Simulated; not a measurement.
# Ni4Ge8Nd4, PBE: a self-consistent calculation at fixed positions

Program: an electronic-structure code (development build), plane waves with its own PAW datasets. The cell is a slab in vacuum. It was generated, and needn't be a real material.

## Input

Lengths are in Å, energies in eV and positions fractional. Keys for the starting density, mixing and convergence are left out.

```yaml
crystal:
  lattice:
    - [9.891855, 0.0, 0.0]
    - [0.947138, 4.068107, 0.0]
    - [0.0, 0.0, 17.386891]
  atoms:
    - { symbol: Ni, position: [0.131563, 0.423767, 0.051511] }
    - { symbol: Ni, position: [0.945048, 0.535204, 0.26307] }
    - { symbol: Ni, position: [0.67013, 0.679664, 0.197909] }
    - { symbol: Ni, position: [0.493774, 0.758805, 0.410887] }
    - { symbol: Ge, position: [0.984345, 0.014446, 0.021506] }
    - { symbol: Ge, position: [0.799477, 0.097675, 0.231736] }
    - { symbol: Nd, position: [0.671896, 0.170236, 0.064282] }
    - { symbol: Nd, position: [0.492321, 0.253223, 0.278783] }
    - { symbol: Nd, position: [0.117443, 0.956799, 0.186207] }
    - { symbol: Nd, position: [0.935877, 0.043502, 0.40407] }
    - { symbol: Ge, position: [0.338462, 0.338859, 0.109084] }
    - { symbol: Ge, position: [0.151612, 0.428508, 0.321783] }
    - { symbol: Ge, position: [0.454872, 0.775829, 0.144673] }
    - { symbol: Ge, position: [0.283417, 0.878277, 0.350895] }
    - { symbol: Ge, position: [0.903344, 0.528496, 0.12782] }
    - { symbol: Ge, position: [0.722571, 0.642602, 0.342869] }
kpoints:
  mp_grid: { grid: [2, 5, 1], shift: [0.0, 0.5, 0.0] }
magnetization:
  spin_polarized: false
scf:
  occupations: { method: fermi_dirac }
  lower_state_search: "off"
hamiltonian:
  pseudopotentials: { kind: paw }
  xc: pbe
basis:
  ecutwfc: 420
```

## Result

- Free energy: -87039.5347 eV per cell, -5439.9709 eV per atom (its zero depends on the PAW datasets)
- Energy extrapolated to zero smearing: -87038.1682 eV per cell
- Valence electrons: 240
- k-points at the start of the run: 6
- Spin: not polarised

Electrons near each atom are the smooth valence density's integral over a sphere (radii in Å: Ni 1.38, Ge 1.40, Nd 1.40). The spheres may overlap, only waves up to 11 Å⁻¹ are summed, and the values aren't ionic charges.

| Atom | Electrons |
|---|---|
| Ni 1 | 17.59 |
| Ni 2 | 17.92 |
| Ni 3 | 17.88 |
| Ni 4 | 17.38 |
| Ge 5 | 12.78 |
| Ge 6 | 13.07 |
| Nd 7 | 11.54 |
| Nd 8 | 11.56 |
| Nd 9 | 11.58 |
| Nd 10 | 11.52 |
| Ge 11 | 13.15 |
| Ge 12 | 13.17 |
| Ge 13 | 13.17 |
| Ge 14 | 13.07 |
| Ge 15 | 13.03 |
| Ge 16 | 12.99 |

Long-wave Fourier components of the smooth valence density, as the integral over the cell of the density times exp(-iG·r), in electrons:

| h k l | d, Å | Re | Im |
|---|---|---|---|
| 0 0 1 | 17.387 | 32.5 | -169 |
| 1 0 0 | 9.634 | 16.0 | 10.3 |
| 0 0 2 | 8.693 | -35.6 | -14.8 |
| 1 0 1 | 8.427 | 33.9 | -7.28 |
| 1 0 -1 | 8.427 | 6.98 | 3.20 |
| 1 0 2 | 6.454 | 7.89 | -25.8 |
| 1 0 -2 | 6.454 | 0.39 | -14.3 |
| 0 0 3 | 5.796 | 20.4 | -33.8 |
| 1 0 3 | 4.966 | -2.51 | -4.02 |
| 1 0 -3 | 4.966 | 45.1 | -27.8 |
| 2 0 0 | 4.817 | 15.5 | -0.99 |
| 2 0 1 | 4.642 | 1.98 | -13.8 |
| 2 0 -1 | 4.642 | -3.72 | -8.63 |
| 0 0 4 | 4.347 | -19.8 | -17.8 |

This state isn't known to be the ground state. Spin polarisation was switched off, and a magnetic state may lie much lower.
